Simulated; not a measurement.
# O8H4Ni4, PBE +U: a self-consistent calculation at fixed positions

Program: an electronic-structure code (development build), plane waves with its own PAW datasets. The cell is a known structure type with other elements put in, at an estimated volume. It was generated, and needn't be a real material.

## Input

Lengths are in Å, energies in eV and positions fractional. Keys for the starting density, mixing and convergence are left out.

```yaml
crystal:
  lattice:
    - [4.86229977, 0.0, 0.0]
    - [0.0, 4.32248771, 0.0]
    - [0.0, 0.0, 5.91298644]
  atoms:
    - { symbol: O, position: [0.616, 0.991, 0.0] }
    - { symbol: O, position: [0.616, 0.991, 0.5] }
    - { symbol: O, position: [0.116, 0.009, 0.25] }
    - { symbol: O, position: [0.116, 0.009, 0.75] }
    - { symbol: H, position: [0.492, 0.178, 0.0] }
    - { symbol: H, position: [0.492, 0.178, 0.5] }
    - { symbol: H, position: [0.992, 0.822, 0.25] }
    - { symbol: H, position: [0.992, 0.822, 0.75] }
    - { symbol: Ni, position: [0.0, 0.25, 0.0] }
    - { symbol: Ni, position: [0.0, 0.25, 0.5] }
    - { symbol: Ni, position: [0.5, 0.75, 0.25] }
    - { symbol: Ni, position: [0.5, 0.75, 0.75] }
    - { symbol: O, position: [0.306, 0.486, 0.0] }
    - { symbol: O, position: [0.306, 0.486, 0.5] }
    - { symbol: O, position: [0.806, 0.514, 0.25] }
    - { symbol: O, position: [0.806, 0.514, 0.75] }
kpoints:
  mp_grid: { grid: [4, 4, 3], shift: [0.0, 0.0, 0.5] }
magnetization:
  spin_polarized: true
scf:
  occupations: { method: fermi_dirac, width: 0.1326 }
hamiltonian:
  pseudopotentials: { kind: paw }
  xc: pbe
  hubbard:
    projectors: all-electron-ortho-atomic
    sites: [{ species: Ni, l: d, u_eff: 4.6 }]
basis:
  ecutwfc: 420
```

## Result

- Free energy: -27946.7770 eV per cell, -1746.6736 eV per atom (its zero depends on the PAW datasets)
- Energy extrapolated to zero smearing: -27946.6672 eV per cell
- Valence electrons: 124
- k-points at the start of the run: 18
- Spin: collinear
- Total spin moment of the cell: about 4.0 μB

Electrons near each atom are the smooth valence density's integral over a sphere (radii in Å: O 0.95, H 0.66, Ni 1.38). The spheres may overlap, only waves up to 11 Å⁻¹ are summed, and the values aren't ionic charges. The spin moments are the program's own, from other spheres that don't overlap.

| Atom | Electrons | Spin moment, μB |
|---|---|---|
| O 1 | 5.87 | 0.01 |
| O 2 | 5.87 | 0.01 |
| O 3 | 5.87 | 0.01 |
| O 4 | 5.87 | 0.01 |
| H 5 | 0.99 | 0.00 |
| H 6 | 0.99 | 0.00 |
| H 7 | 0.99 | 0.00 |
| H 8 | 0.99 | 0.00 |
| Ni 9 | 18.33 | 1.20 |
| Ni 10 | 18.33 | 1.20 |
| Ni 11 | 18.33 | 1.20 |
| Ni 12 | 18.33 | 1.20 |
| O 13 | 5.61 | -0.23 |
| O 14 | 5.61 | -0.23 |
| O 15 | 5.61 | -0.23 |
| O 16 | 5.61 | -0.23 |

Long-wave Fourier components of the smooth valence density, as the integral over the cell of the density times exp(-iG·r), in electrons:

| h k l | d, Å | Re | Im |
|---|---|---|---|
| 0 1 0 | 4.322 | 1.21 | 0.00 |
| 1 1 0 | 3.231 | -2.28 | -53.5 |
| 1 -1 0 | 3.231 | 2.28 | 53.5 |
| 1 0 2 | 2.526 | 30.3 | -4.33 |
| 1 0 -2 | 2.526 | 30.3 | -4.33 |
| 0 1 2 | 2.440 | 0.00 | -50.1 |
| 0 1 -2 | 2.440 | 0.00 | -50.1 |
| 2 0 0 | 2.431 | 39.9 | -5.21 |
| 1 1 2 | 2.181 | -6.17 | 21.4 |
| 1 1 -2 | 2.181 | -6.17 | 21.4 |
| 1 -1 2 | 2.181 | -6.17 | 21.4 |
| 1 -1 -2 | 2.181 | -6.17 | 21.4 |
| 0 2 0 | 2.161 | -19.0 | 0.00 |
| 2 1 0 | 2.119 | 11.9 | -21.2 |

This state isn't known to be the ground state.
